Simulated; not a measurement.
# Sb8Hf4As8, a composed functional: a self-consistent calculation at fixed positions

Program: an electronic-structure code (development build), plane waves with its own PAW datasets. The cell is a slab in vacuum. It was generated, and needn't be a real material.

## Input

Lengths are in Å, energies in eV and positions fractional. Keys for the starting density, mixing and convergence are left out.

```yaml
crystal:
  lattice:
    - [17.467123, 0.0, 0.0]
    - [-0.044114, 3.979065, 0.0]
    - [0.0, 0.0, 17.3332]
  atoms:
    - { symbol: Sb, position: [0.172469, 0.435711, 0.030987] }
    - { symbol: Sb, position: [0.172642, 0.905493, 0.235982] }
    - { symbol: Sb, position: [0.682127, 0.947641, 0.103838] }
    - { symbol: Sb, position: [0.675281, 0.439087, 0.300817] }
    - { symbol: Sb, position: [0.322479, 0.418153, 0.034593] }
    - { symbol: Sb, position: [0.319683, 0.955242, 0.235378] }
    - { symbol: Sb, position: [0.831518, 0.906523, 0.102604] }
    - { symbol: Sb, position: [0.824776, 0.429091, 0.304806] }
    - { symbol: Hf, position: [0.994667, 0.410615, 0.164864] }
    - { symbol: Hf, position: [0.994583, 0.930686, 0.374309] }
    - { symbol: Hf, position: [0.497092, 0.443346, 0.169435] }
    - { symbol: Hf, position: [0.49268, 0.942776, 0.369758] }
    - { symbol: As, position: [0.609927, 0.423671, 0.037874] }
    - { symbol: As, position: [0.605045, 0.920023, 0.239771] }
    - { symbol: As, position: [0.108419, 0.912409, 0.105297] }
    - { symbol: As, position: [0.111084, 0.432904, 0.306163] }
    - { symbol: As, position: [0.881385, 0.42898, 0.037673] }
    - { symbol: As, position: [0.887339, 0.935276, 0.238198] }
    - { symbol: As, position: [0.382047, 0.924999, 0.1015] }
    - { symbol: As, position: [0.386628, 0.445654, 0.305573] }
kpoints:
  mp_grid: { grid: [1, 5, 1], shift: [0.0, 0.0, 0.0] }
magnetization:
  spin_polarized: false
scf:
  occupations: { method: fermi_dirac }
  lower_state_search: "off"
hamiltonian:
  pseudopotentials: { kind: paw }
  xc: { exchange: r2scan, correlation: pbe }
basis:
  ecutwfc: 500
```

## Result

- Free energy: -153808.8588 eV per cell, -7690.4429 eV per atom (its zero depends on the PAW datasets)
- Energy extrapolated to zero smearing: -153808.5271 eV per cell
- Valence electrons: 344
- k-points at the start of the run: 3
- Spin: not polarised

Electrons near each atom are the smooth valence density's integral over a sphere (radii in Å: Sb 1.40, Hf 1.40, As 1.40). The spheres may overlap, only waves up to 11 Å⁻¹ are summed, and the values aren't ionic charges.

| Atom | Electrons |
|---|---|
| Sb 1 | 13.15 |
| Sb 2 | 13.31 |
| Sb 3 | 13.21 |
| Sb 4 | 13.21 |
| Sb 5 | 13.21 |
| Sb 6 | 13.27 |
| Sb 7 | 13.40 |
| Sb 8 | 13.21 |
| Hf 9 | 23.63 |
| Hf 10 | 23.53 |
| Hf 11 | 23.61 |
| Hf 12 | 23.57 |
| As 13 | 13.99 |
| As 14 | 14.26 |
| As 15 | 14.25 |
| As 16 | 14.14 |
| As 17 | 14.23 |
| As 18 | 14.36 |
| As 19 | 14.30 |
| As 20 | 14.16 |

Long-wave Fourier components of the smooth valence density, as its integral over the cell times exp(-iG·r), in electrons:

| h k l | d, Å | Re | Im |
|---|---|---|---|
| 1 0 0 | 17.466 | 1.91 | -0.30 |
| 0 0 1 | 17.333 | 79.4 | -244 |
| 1 0 1 | 12.303 | 3.68 | -4.06 |
| 1 0 -1 | 12.303 | -1.52 | -3.36 |
| 2 0 0 | 8.733 | 50.1 | 7.24 |
| 0 0 2 | 8.667 | -59.7 | -44.6 |
| 2 0 1 | 7.799 | -22.9 | -45.5 |
| 2 0 -1 | 7.799 | -33.3 | 44.8 |
| 1 0 2 | 7.763 | 2.60 | -4.84 |
| 1 0 -2 | 7.763 | 2.76 | -1.35 |
| 2 0 2 | 6.152 | -20.6 | 16.9 |
| 2 0 -2 | 6.152 | -20.2 | -16.6 |
| 3 0 0 | 5.822 | -1.98 | 1.27 |
| 0 0 3 | 5.778 | 42.4 | -32.5 |

This state isn't known to be the ground state.
